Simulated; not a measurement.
# B8Li4Lu4, PBE: a self-consistent calculation at fixed positions

Program: an electronic-structure code (development build), plane waves with its own PAW datasets. The cell is a known structure type with other elements put in, at an estimated volume. It was generated, and needn't be a real material.

## Input

Lengths are in Å, energies in eV and positions fractional. Keys for the starting density, mixing and convergence are left out.

```yaml
crystal:
  lattice:
    - [7.068511, 0.0, 0.0]
    - [0.0, 3.365958, 0.0]
    - [0.0, 0.0, 9.468971]
  atoms:
    - { symbol: B, position: [0.23, 0.25, 0.431] }
    - { symbol: B, position: [0.27, 0.75, 0.931] }
    - { symbol: B, position: [0.73, 0.25, 0.069] }
    - { symbol: B, position: [0.77, 0.75, 0.569] }
    - { symbol: Li, position: [0.998, 0.25, 0.613] }
    - { symbol: Li, position: [0.502, 0.75, 0.113] }
    - { symbol: Li, position: [0.498, 0.25, 0.887] }
    - { symbol: Li, position: [0.002, 0.75, 0.387] }
    - { symbol: B, position: [0.664, 0.25, 0.674] }
    - { symbol: B, position: [0.836, 0.75, 0.174] }
    - { symbol: B, position: [0.164, 0.25, 0.826] }
    - { symbol: B, position: [0.336, 0.75, 0.326] }
    - { symbol: Lu, position: [0.135, 0.25, 0.136] }
    - { symbol: Lu, position: [0.365, 0.75, 0.636] }
    - { symbol: Lu, position: [0.635, 0.25, 0.364] }
    - { symbol: Lu, position: [0.865, 0.75, 0.864] }
kpoints:
  mp_grid: { grid: [3, 5, 2], shift: [0.0, 0.5, 0.0] }
magnetization:
  spin_polarized: false
scf:
  occupations: { method: gaussian, width: 0.0824 }
  lower_state_search: "off"
hamiltonian:
  pseudopotentials: { kind: paw }
  xc: pbe
basis:
  ecutwfc: 420
```

## Result

- Free energy: -60994.7437 eV per cell, -3812.1715 eV per atom (its zero depends on the PAW datasets)
- Energy extrapolated to zero smearing: -60994.7210 eV per cell
- Valence electrons: 136
- k-points at the start of the run: 12
- Spin: not polarised

Electrons near each atom are the smooth valence density's integral over a sphere (radii in Å: B 1.15, Li 1.40, Lu 1.40). The spheres may overlap, only waves up to 11 Å⁻¹ are summed, and the values aren't ionic charges.

| Atom | Electrons |
|---|---|
| B 1 | 2.52 |
| B 2 | 2.52 |
| B 3 | 2.52 |
| B 4 | 2.52 |
| Li 5 | 3.10 |
| Li 6 | 3.10 |
| Li 7 | 3.10 |
| Li 8 | 3.10 |
| B 9 | 2.54 |
| B 10 | 2.54 |
| B 11 | 2.54 |
| B 12 | 2.54 |
| Lu 13 | 22.85 |
| Lu 14 | 22.85 |
| Lu 15 | 22.85 |
| Lu 16 | 22.85 |

Long-wave Fourier components of the smooth valence density, as its integral over the cell times exp(-iG·r), in electrons:

| h k l | d, Å | Re | Im |
|---|---|---|---|
| 1 0 1 | 5.664 | 31.8 | 0.00 |
| 1 0 -1 | 5.664 | 31.8 | 0.00 |
| 0 0 2 | 4.734 | -9.49 | 0.00 |
| 1 0 2 | 3.934 | -46.9 | 0.00 |
| 1 0 -2 | 3.934 | 46.9 | 0.00 |
| 2 0 0 | 3.534 | -10.9 | 0.00 |
| 2 0 1 | 3.311 | -50.1 | 0.00 |
| 2 0 -1 | 3.311 | 50.1 | 0.00 |
| 0 1 1 | 3.171 | -45.2 | 0.00 |
| 0 1 -1 | 3.171 | 45.2 | 0.00 |
| 1 1 1 | 2.894 | -30.4 | 0.00 |
| 1 1 -1 | 2.894 | -30.4 | 0.00 |
| 1 -1 1 | 2.894 | 30.4 | 0.00 |
| 1 -1 -1 | 2.894 | 30.4 | 0.00 |

This state isn't known to be the ground state.
